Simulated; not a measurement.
# Os4S8, a composed functional +U: a self-consistent calculation at fixed positions

Program: an electronic-structure code (development build), plane waves with its own PAW datasets. The cell matches entry 5910014 of the Crystallography Open Database, at 1.044 times its volume per atom.

## Input

Lengths are in Å, energies in eV and positions fractional. Keys for the starting density, mixing and convergence are left out.

```yaml
crystal:
  lattice:
    - [5.72199036, 0.0, 0.0]
    - [0.0, 5.72199036, 0.0]
    - [0.0, 0.0, 5.72199036]
  atoms:
    - { symbol: Os, position: [0.0, 0.0, 0.0] }
    - { symbol: Os, position: [0.5, 0.0, 0.5] }
    - { symbol: Os, position: [0.5, 0.5, 0.0] }
    - { symbol: Os, position: [0.0, 0.5, 0.5] }
    - { symbol: S, position: [0.384, 0.384, 0.384] }
    - { symbol: S, position: [0.116, 0.616, 0.884] }
    - { symbol: S, position: [0.884, 0.116, 0.616] }
    - { symbol: S, position: [0.616, 0.884, 0.116] }
    - { symbol: S, position: [0.616, 0.616, 0.616] }
    - { symbol: S, position: [0.884, 0.384, 0.116] }
    - { symbol: S, position: [0.116, 0.884, 0.384] }
    - { symbol: S, position: [0.384, 0.116, 0.884] }
kpoints:
  mp_grid: { grid: [3, 3, 3], shift: [0.5, 0.5, 0.5] }
magnetization:
  spin_polarized: false
scf:
  occupations: { method: fermi_dirac }
  lower_state_search: "off"
hamiltonian:
  pseudopotentials: { kind: paw }
  xc: { exchange: pbe, correlation: pbe }
  hubbard:
    projectors: all-electron-ortho-atomic
    sites: [{ species: Os, l: d, u_eff: 3.54 }]
basis:
  ecutwfc: 420
```

## Result

- Free energy: -52747.2422 eV per cell, -4395.6035 eV per atom (its zero depends on the PAW datasets)
- Energy extrapolated to zero smearing: -52747.2419 eV per cell
- Valence electrons: 112
- k-points at the start of the run: 4
- Spin: not polarised

Electrons near each atom are the smooth valence density's integral over a sphere (radii in Å: Os 1.40, S 1.32). The spheres may overlap, only waves up to 11 Å⁻¹ are summed, and the values aren't ionic charges.

| Atom | Electrons |
|---|---|
| Os 1 | 15.16 |
| Os 2 | 15.16 |
| Os 3 | 15.16 |
| Os 4 | 15.16 |
| S 5 | 5.57 |
| S 6 | 5.57 |
| S 7 | 5.57 |
| S 8 | 5.57 |
| S 9 | 5.57 |
| S 10 | 5.57 |
| S 11 | 5.57 |
| S 12 | 5.57 |

Eigenvalues of the Hubbard occupation matrices (for one spin):

- Os 1 5d: 0.46 0.46 0.87 0.87 0.93
- Os 2 5d: 0.46 0.46 0.87 0.87 0.93
- Os 3 5d: 0.46 0.46 0.87 0.87 0.93
- Os 4 5d: 0.46 0.46 0.87 0.87 0.93

Long-wave Fourier components of the smooth valence density, as its integral over the cell times exp(-iG·r), in electrons:

| h k l | d, Å | Re | Im |
|---|---|---|---|
| 1 1 1 | 3.304 | 30.2 | 0.00 |
| 1 1 -1 | 3.304 | 30.2 | 0.00 |
| 1 -1 1 | 3.304 | 30.2 | 0.00 |
| 1 -1 -1 | 3.304 | 30.2 | 0.00 |
| 0 0 2 | 2.861 | 36.9 | 0.00 |
| 0 2 0 | 2.861 | 36.9 | 0.00 |
| 2 0 0 | 2.861 | 36.9 | 0.00 |
| 0 2 1 | 2.559 | 9.62 | 0.00 |
| 0 2 -1 | 2.559 | -9.62 | 0.00 |
| 1 0 2 | 2.559 | 9.62 | 0.00 |
| 1 0 -2 | 2.559 | -9.62 | 0.00 |
| 2 1 0 | 2.559 | 9.62 | 0.00 |
| 2 -1 0 | 2.559 | -9.62 | 0.00 |
| 1 1 2 | 2.336 | -5.76 | 0.00 |

This state isn't known to be the ground state.
